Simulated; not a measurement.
# Cd, r2SCAN: a self-consistent calculation at fixed positions

Program: an electronic-structure code (development build), plane waves with its own PAW datasets. The system is an isolated atom, molecule or cluster in a periodic box.

## Input

Lengths are in Å, energies in eV and positions fractional. Keys for the starting density, mixing and convergence are left out.

```yaml
crystal:
  lattice:
    - [8.933834, 0.0, 0.0]
    - [0.0, 10.15006, 0.0]
    - [0.0, 0.0, 11.376267]
  atoms:
    - { symbol: Cd, position: [0.156133, 0.575995, 0.987934] }
kpoints:
  mp_grid: { grid: [1, 1, 1], shift: [0.0, 0.0, 0.0] }
magnetization:
  spin_polarized: false
scf:
  occupations: { method: fermi_dirac }
  lower_state_search: "off"
hamiltonian:
  pseudopotentials: { kind: paw }
  xc: r2scan
basis:
  ecutwfc: 500
```

## Result

- Free energy: -8267.1142 eV per cell, -8267.1142 eV per atom (its zero depends on the PAW datasets)
- Energy extrapolated to zero smearing: -8267.1142 eV per cell
- Valence electrons: 20
- k-points at the start of the run: 1
- Spin: not polarised

Electrons near each atom are the smooth valence density's integral over a sphere (radii in Å: Cd 1.40). The spheres may overlap, only waves up to 11 Å⁻¹ are summed, and the values aren't ionic charges.

| Atom | Electrons |
|---|---|
| Cd 1 | 18.60 |

Long-wave Fourier components of the smooth valence density, as its integral over the cell times exp(-iG·r), in electrons:

| h k l | d, Å | Re | Im |
|---|---|---|---|
| 0 0 1 | 11.376 | 19.3 | 1.47 |
| 0 1 0 | 10.150 | -17.0 | 8.82 |
| 1 0 0 | 8.934 | 10.5 | -15.8 |
| 0 1 1 | 7.574 | -17.1 | 7.27 |
| 0 1 -1 | 7.574 | -15.8 | 9.77 |
| 1 0 1 | 7.026 | 11.4 | -14.5 |
| 1 0 -1 | 7.026 | 9.04 | -16.0 |
| 1 1 0 | 6.706 | -2.04 | 18.1 |
| 1 -1 0 | 6.706 | -16.0 | 8.80 |
| 1 1 1 | 5.777 | -3.31 | 17.4 |
| 1 1 -1 | 5.777 | -0.65 | 17.7 |
| 1 -1 1 | 5.777 | -16.1 | 7.34 |
| 1 -1 -1 | 5.777 | -14.8 | 9.70 |
| 0 0 2 | 5.688 | 17.4 | 2.66 |

This state isn't known to be the ground state.
